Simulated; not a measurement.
# IrF6Ba, PBE: a self-consistent calculation at fixed positions

Program: an electronic-structure code (development build), plane waves with its own PAW datasets. The cell is a slab in vacuum. It was generated, and needn't be a real material.

## Input

Lengths are in Å, energies in eV and positions fractional. Keys for the starting density, mixing and convergence are left out.

```yaml
crystal:
  lattice:
    - [5.065833, 0.0, 0.0]
    - [-0.789349, 4.880227, 0.0]
    - [0.0, 0.0, 22.15177001]
  atoms:
    - { symbol: Ir, position: [0.910433, 0.90454, 0.47708093] }
    - { symbol: F, position: [0.788324, 0.067777, 0.54939576] }
    - { symbol: F, position: [0.183951, 0.785721, 0.5333482] }
    - { symbol: F, position: [0.166808, 0.253091, 0.46220357] }
    - { symbol: F, position: [0.046752, 0.743035, 0.40445782] }
    - { symbol: F, position: [0.638096, 0.027402, 0.42625447] }
    - { symbol: F, position: [0.676851, 0.564605, 0.48974852] }
    - { symbol: Ba, position: [0.312316, 0.289486, 0.59554218] }
kpoints:
  mp_grid: { grid: [4, 4, 1], shift: [0.0, 0.5, 0.0] }
magnetization:
  spin_polarized: false
scf:
  occupations: { method: fermi_dirac }
hamiltonian:
  pseudopotentials: { kind: paw }
  xc: pbe
basis:
  ecutwfc: 420
```

## Result

- Free energy: -22733.1641 eV per cell, -2841.6455 eV per atom (its zero depends on the PAW datasets)
- Energy extrapolated to zero smearing: -22732.9932 eV per cell
- Valence electrons: 69
- k-points at the start of the run: 8
- Spin: not polarised

Electrons near each atom are the smooth valence density's integral over a sphere (radii in Å: Ir 1.40, F 0.96, Ba 1.40). The spheres may overlap, only waves up to 11 Å⁻¹ are summed, and the values aren't ionic charges.

| Atom | Electrons |
|---|---|
| Ir 1 | 16.30 |
| F 2 | 6.73 |
| F 3 | 6.69 |
| F 4 | 6.62 |
| F 5 | 6.59 |
| F 6 | 6.60 |
| F 7 | 6.68 |
| Ba 8 | 7.23 |

Long-wave Fourier components of the smooth valence density, as its integral over the cell times exp(-iG·r), in electrons:

| h k l | d, Å | Re | Im |
|---|---|---|---|
| 0 0 1 | 22.152 | -63.8 | -2.79 |
| 0 0 2 | 11.076 | 50.3 | 5.76 |
| 0 0 3 | 7.384 | -33.0 | -8.33 |
| 0 0 4 | 5.538 | 16.8 | 9.54 |
| 1 0 0 | 5.001 | 15.5 | 5.00 |
| 0 1 0 | 4.880 | 16.8 | 6.60 |
| 1 0 1 | 4.878 | -11.1 | -9.73 |
| 1 0 -1 | 4.878 | -18.5 | -1.64 |
| 0 1 1 | 4.766 | -10.3 | -9.19 |
| 0 1 -1 | 4.766 | -21.4 | -4.21 |
| 1 0 2 | 4.558 | 6.89 | 13.9 |
| 1 0 -2 | 4.558 | 19.0 | 0.69 |
| 0 1 2 | 4.466 | 4.72 | 11.0 |
| 0 1 -2 | 4.466 | 21.8 | 2.70 |

This state isn't known to be the ground state.
